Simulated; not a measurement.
# Hg2Cl8S2, PBE: a self-consistent calculation at fixed positions

Program: an electronic-structure code (development build), plane waves with its own PAW datasets. The cell is a known structure type with other elements put in, then strained and with its atoms displaced. It was generated, and needn't be a real material.

## Input

Lengths are in Å, energies in eV and positions fractional. Keys for the starting density, mixing and convergence are left out.

```yaml
crystal:
  lattice:
    - [8.279615, -0.175709, 0.158807]
    - [-2.327936, 5.879348, 0.001905]
    - [-1.578635, -0.056625, 6.82576]
  atoms:
    - { symbol: Hg, position: [0.800946, 0.134203, 0.257822] }
    - { symbol: Hg, position: [0.217541, 0.860641, 0.74684] }
    - { symbol: Cl, position: [0.518859, 0.074404, 0.255267] }
    - { symbol: Cl, position: [0.456058, 0.937549, 0.749393] }
    - { symbol: Cl, position: [0.107344, 0.10112, 0.319413] }
    - { symbol: Cl, position: [0.916936, 0.880533, 0.656862] }
    - { symbol: S, position: [0.69676, 0.318689, 0.949811] }
    - { symbol: S, position: [0.30037, 0.692776, 0.048851] }
    - { symbol: Cl, position: [0.693116, 0.451807, 0.455053] }
    - { symbol: Cl, position: [0.289555, 0.565264, 0.555159] }
    - { symbol: Cl, position: [0.903045, 0.728339, 0.149618] }
    - { symbol: Cl, position: [0.079149, 0.252295, 0.838001] }
kpoints:
  mp_grid: { grid: [3, 3, 3], shift: [0.0, 0.0, 0.0] }
magnetization:
  spin_polarized: false
scf:
  occupations: { method: fermi_dirac }
  lower_state_search: "off"
hamiltonian:
  pseudopotentials: { kind: paw }
  xc: pbe
basis:
  ecutwfc: 420
```

## Result

- Free energy: -38058.3227 eV per cell, -3171.5269 eV per atom (its zero depends on the PAW datasets)
- Energy extrapolated to zero smearing: -38058.1506 eV per cell
- Valence electrons: 108
- k-points at the start of the run: 14
- Spin: not polarised

Electrons near each atom are the smooth valence density's integral over a sphere (radii in Å: Hg 1.40, Cl 1.28, S 1.32). The spheres may overlap, only waves up to 11 Å⁻¹ are summed, and the values aren't ionic charges.

| Atom | Electrons |
|---|---|
| Hg 1 | 18.59 |
| Hg 2 | 19.30 |
| Cl 3 | 6.20 |
| Cl 4 | 7.07 |
| Cl 5 | 6.06 |
| Cl 6 | 6.08 |
| S 7 | 4.91 |
| S 8 | 4.98 |
| Cl 9 | 6.02 |
| Cl 10 | 6.08 |
| Cl 11 | 6.00 |
| Cl 12 | 6.01 |

Long-wave Fourier components of the smooth valence density, as its integral over the cell times exp(-iG·r), in electrons:

| h k l | d, Å | Re | Im |
|---|---|---|---|
| 1 0 0 | 7.492 | 11.1 | -1.92 |
| 0 0 1 | 6.855 | -2.55 | 0.21 |
| 0 1 0 | 5.829 | 26.1 | 1.09 |
| 1 -1 0 | 5.795 | -21.3 | -1.75 |
| 1 0 -1 | 5.626 | -34.0 | 1.16 |
| 1 -1 -1 | 4.778 | -22.7 | 2.87 |
| 1 0 1 | 4.633 | 34.0 | -1.09 |
| 0 1 -1 | 4.451 | 25.1 | 0.45 |
| 0 1 1 | 4.430 | -22.7 | -0.99 |
| 1 -1 1 | 4.141 | 8.75 | -2.76 |
| 1 1 0 | 3.931 | 29.4 | -2.36 |
| 2 -1 0 | 3.900 | 12.0 | 5.91 |
| 2 0 0 | 3.746 | -22.3 | 3.25 |
| 2 -1 -1 | 3.720 | 13.6 | -2.74 |

This state isn't known to be the ground state.
